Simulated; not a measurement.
# Hg2La2Cs2Se6, a composed functional: a self-consistent calculation at fixed positions

Program: an electronic-structure code (development build), plane waves with its own PAW datasets. The cell is strained, with displaced atoms. It was generated, and needn't be a real material.

## Input

Lengths are in Å, energies in eV and positions fractional. Keys for the starting density, mixing and convergence are left out.

```yaml
crystal:
  lattice:
    - [4.587687, 0.067047, -0.003578]
    - [2.174019, -7.907684, -0.27813]
    - [0.009274, -0.400781, -10.741902]
  atoms:
    - { symbol: Hg, position: [0.464003, 0.085498, 0.760557] }
    - { symbol: Hg, position: [0.528001, 0.903065, 0.258843] }
    - { symbol: La, position: [0.014428, 0.016663, 0.991252] }
    - { symbol: La, position: [0.998796, 0.003817, 0.499691] }
    - { symbol: Cs, position: [0.730488, 0.524231, 0.752393] }
    - { symbol: Cs, position: [0.280368, 0.476255, 0.246945] }
    - { symbol: Se, position: [0.381498, 0.266909, 0.930758] }
    - { symbol: Se, position: [0.634177, 0.758417, 0.452559] }
    - { symbol: Se, position: [0.628906, 0.732154, 0.051379] }
    - { symbol: Se, position: [0.384874, 0.270779, 0.551668] }
    - { symbol: Se, position: [0.085819, 0.856811, 0.748982] }
    - { symbol: Se, position: [0.943357, 0.116892, 0.24797] }
kpoints:
  mp_grid: { grid: [4, 3, 2], shift: [0.5, 0.5, 0.5] }
magnetization:
  spin_polarized: false
scf:
  occupations: { method: fermi_dirac, width: 0.0897 }
  lower_state_search: "off"
hamiltonian:
  pseudopotentials: { kind: paw }
  xc: { exchange: r2scan, correlation: pbe }
basis:
  ecutwfc: 500
```

## Result

- Free energy: -84434.0182 eV per cell, -7036.1682 eV per atom (its zero depends on the PAW datasets)
- Energy extrapolated to zero smearing: -84434.0182 eV per cell
- Valence electrons: 176
- k-points at the start of the run: 12
- Spin: not polarised

Electrons near each atom are the smooth valence density's integral over a sphere (radii in Å: Hg 1.40, La 1.40, Cs 1.40, Se 1.40). The spheres may overlap, only waves up to 11 Å⁻¹ are summed, and the values aren't ionic charges.

| Atom | Electrons |
|---|---|
| Hg 1 | 18.67 |
| Hg 2 | 18.70 |
| La 3 | 8.10 |
| La 4 | 8.16 |
| Cs 5 | 6.71 |
| Cs 6 | 6.70 |
| Se 7 | 15.19 |
| Se 8 | 15.26 |
| Se 9 | 15.00 |
| Se 10 | 15.06 |
| Se 11 | 15.10 |
| Se 12 | 15.17 |

Long-wave Fourier components of the smooth valence density, as its integral over the cell times exp(-iG·r), in electrons:

| h k l | d, Å | Re | Im |
|---|---|---|---|
| 0 0 1 | 10.721 | -0.22 | 2.53 |
| 0 1 0 | 7.923 | 50.6 | 1.81 |
| 0 1 1 | 6.603 | 13.8 | -3.20 |
| 0 1 -1 | 6.163 | -17.4 | 0.09 |
| 0 0 2 | 5.361 | -15.6 | 6.01 |
| 0 1 2 | 4.596 | -21.5 | 4.23 |
| 1 0 0 | 4.441 | -33.7 | -1.72 |
| 1 1 0 | 4.371 | -26.0 | -0.16 |
| 0 1 -2 | 4.298 | -26.8 | -5.63 |
| 1 0 -1 | 4.128 | -19.8 | 0.91 |
| 1 1 1 | 4.080 | -22.7 | -3.47 |
| 1 0 1 | 4.078 | 20.2 | -3.05 |
| 1 1 -1 | 4.015 | 25.3 | -2.33 |
| 0 2 0 | 3.961 | -18.9 | 3.60 |

This state isn't known to be the ground state.
